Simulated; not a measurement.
# Bi4Cu2Gd2, PBE: a self-consistent calculation at fixed positions

Program: an electronic-structure code (development build), plane waves with its own PAW datasets. The cell is a known structure type with other elements put in, at an estimated volume. It was generated, and needn't be a real material.

## Input

Lengths are in Å, energies in eV and positions fractional. Keys for the starting density, mixing and convergence are left out.

```yaml
crystal:
  lattice:
    - [4.289182, 0.0, 0.0]
    - [0.0, 4.289182, 0.0]
    - [0.0, 0.0, 10.883376]
  atoms:
    - { symbol: Bi, position: [0.25, 0.25, 0.6581] }
    - { symbol: Bi, position: [0.75, 0.75, 0.3419] }
    - { symbol: Cu, position: [0.75, 0.25, 0.5] }
    - { symbol: Cu, position: [0.25, 0.75, 0.5] }
    - { symbol: Gd, position: [0.25, 0.25, 0.23844] }
    - { symbol: Gd, position: [0.75, 0.75, 0.76156] }
    - { symbol: Bi, position: [0.75, 0.25, 0.0] }
    - { symbol: Bi, position: [0.25, 0.75, 0.0] }
kpoints:
  mp_grid: { grid: [4, 4, 2], shift: [0.0, 0.0, 0.5] }
magnetization:
  spin_polarized: false
scf:
  occupations: { method: gaussian, width: 0.0389 }
  lower_state_search: "off"
hamiltonian:
  pseudopotentials: { kind: paw }
  xc: pbe
basis:
  ecutwfc: 420
```

## Result

- Free energy: -81489.1127 eV per cell, -10186.1391 eV per atom (its zero depends on the PAW datasets)
- Energy extrapolated to zero smearing: -81489.0864 eV per cell
- Valence electrons: 134
- k-points at the start of the run: 6
- Spin: not polarised

Electrons near each atom are the smooth valence density's integral over a sphere (radii in Å: Bi 1.40, Cu 1.40, Gd 1.40). The spheres may overlap, only waves up to 11 Å⁻¹ are summed, and the values aren't ionic charges.

| Atom | Electrons |
|---|---|
| Bi 1 | 12.99 |
| Bi 2 | 12.99 |
| Cu 3 | 18.44 |
| Cu 4 | 18.44 |
| Gd 5 | 15.85 |
| Gd 6 | 15.85 |
| Bi 7 | 12.99 |
| Bi 8 | 12.99 |

Long-wave Fourier components of the smooth valence density, as the integral over the cell of the density times exp(-iG·r), in electrons:

| h k l | d, Å | Re | Im |
|---|---|---|---|
| 0 0 1 | 10.883 | -21.8 | 0.00 |
| 0 0 2 | 5.442 | 19.8 | 0.00 |
| 0 1 1 | 3.990 | -8.52 | 0.00 |
| 0 1 -1 | 3.990 | 8.52 | 0.00 |
| 1 0 1 | 3.990 | -8.52 | 0.00 |
| 1 0 -1 | 3.990 | 8.52 | 0.00 |
| 0 0 3 | 3.628 | 0.82 | 0.00 |
| 0 1 2 | 3.369 | -19.6 | 0.00 |
| 0 1 -2 | 3.369 | 19.6 | 0.00 |
| 1 0 2 | 3.369 | -19.6 | 0.00 |
| 1 0 -2 | 3.369 | 19.6 | 0.00 |
| 1 1 0 | 3.033 | 8.13 | 0.00 |
| 1 -1 0 | 3.033 | -8.13 | 0.00 |
| 1 1 1 | 2.922 | -6.54 | 0.00 |

A later search on this cell and these settings reached a state 21 meV per atom lower, so the state above isn't the ground state. Spin polarisation was switched off, and a magnetic state may lie much lower.
